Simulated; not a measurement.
# Se8In2Sc3Na, PBE: a self-consistent calculation at fixed positions

Program: an electronic-structure code (development build), plane waves with its own PAW datasets. The cell is a known structure type with other elements put in, then strained and with its atoms displaced. It was generated, and needn't be a real material.

## Input

Lengths are in Å, energies in eV and positions fractional. Keys for the starting density, mixing and convergence are left out.

```yaml
crystal:
  lattice:
    - [7.950661, -0.021945, -0.017743]
    - [-3.994335, 6.931404, 0.000866]
    - [-0.0143, -0.00745, 6.41327]
  atoms:
    - { symbol: Se, position: [0.339631, 0.673348, 0.769828] }
    - { symbol: Se, position: [0.671829, 0.337323, 0.212349] }
    - { symbol: Se, position: [0.638484, 0.817062, 0.234882] }
    - { symbol: Se, position: [0.176977, 0.810672, 0.237918] }
    - { symbol: Se, position: [0.169609, 0.350744, 0.226579] }
    - { symbol: Se, position: [0.847592, 0.657971, 0.768153] }
    - { symbol: Se, position: [0.817506, 0.17388, 0.771764] }
    - { symbol: Se, position: [0.366352, 0.191657, 0.76734] }
    - { symbol: In, position: [0.327956, 0.657666, 0.397241] }
    - { symbol: In, position: [0.667226, 0.321138, 0.600608] }
    - { symbol: Sc, position: [0.486801, 0.99589, 0.997522] }
    - { symbol: Sc, position: [0.011907, 0.503484, 0.014776] }
    - { symbol: Sc, position: [0.499031, 0.505447, 0.021986] }
    - { symbol: Na, position: [0.997751, 0.00919, 0.495775] }
kpoints:
  mp_grid: { grid: [3, 3, 3], shift: [0.0, 0.5, 0.5] }
magnetization:
  spin_polarized: false
scf:
  occupations: { method: fermi_dirac }
  lower_state_search: "off"
hamiltonian:
  pseudopotentials: { kind: paw }
  xc: pbe
basis:
  ecutwfc: 420
```

## Result

- Free energy: -62856.9016 eV per cell, -4489.7787 eV per atom (its zero depends on the PAW datasets)
- Energy extrapolated to zero smearing: -62856.9014 eV per cell
- Valence electrons: 196
- k-points at the start of the run: 14
- Spin: not polarised

Electrons near each atom are the smooth valence density's integral over a sphere (radii in Å: Se 1.40, In 1.40, Sc 1.40, Na 1.40). The spheres may overlap, only waves up to 11 Å⁻¹ are summed, and the values aren't ionic charges.

| Atom | Electrons |
|---|---|
| Se 1 | 15.24 |
| Se 2 | 15.21 |
| Se 3 | 15.24 |
| Se 4 | 15.29 |
| Se 5 | 15.28 |
| Se 6 | 15.08 |
| Se 7 | 15.24 |
| Se 8 | 15.25 |
| In 9 | 11.98 |
| In 10 | 11.86 |
| Sc 11 | 9.57 |
| Sc 12 | 9.65 |
| Sc 13 | 9.57 |
| Na 14 | 8.23 |

Long-wave Fourier components of the smooth valence density, as its integral over the cell times exp(-iG·r), in electrons:

| h k l | d, Å | Re | Im |
|---|---|---|---|
| 0 1 0 | 6.920 | -20.2 | 0.85 |
| 1 -1 0 | 6.910 | -22.3 | 1.99 |
| 1 0 0 | 6.878 | -18.2 | -1.33 |
| 0 0 1 | 6.413 | 17.0 | -1.98 |
| 0 1 -1 | 4.709 | -24.8 | -4.97 |
| 1 -1 -1 | 4.707 | -24.8 | -0.10 |
| 1 0 -1 | 4.702 | 5.02 | 0.58 |
| 0 1 1 | 4.698 | 4.37 | 3.60 |
| 1 -1 1 | 4.694 | 6.30 | -1.87 |
| 1 0 1 | 4.679 | -23.6 | -0.37 |
| 1 -2 0 | 4.000 | 19.3 | 1.47 |
| 1 1 0 | 3.981 | 19.3 | 3.90 |
| 2 -1 0 | 3.975 | 19.1 | -0.94 |
| 0 2 0 | 3.460 | -33.6 | -1.73 |

This state isn't known to be the ground state.
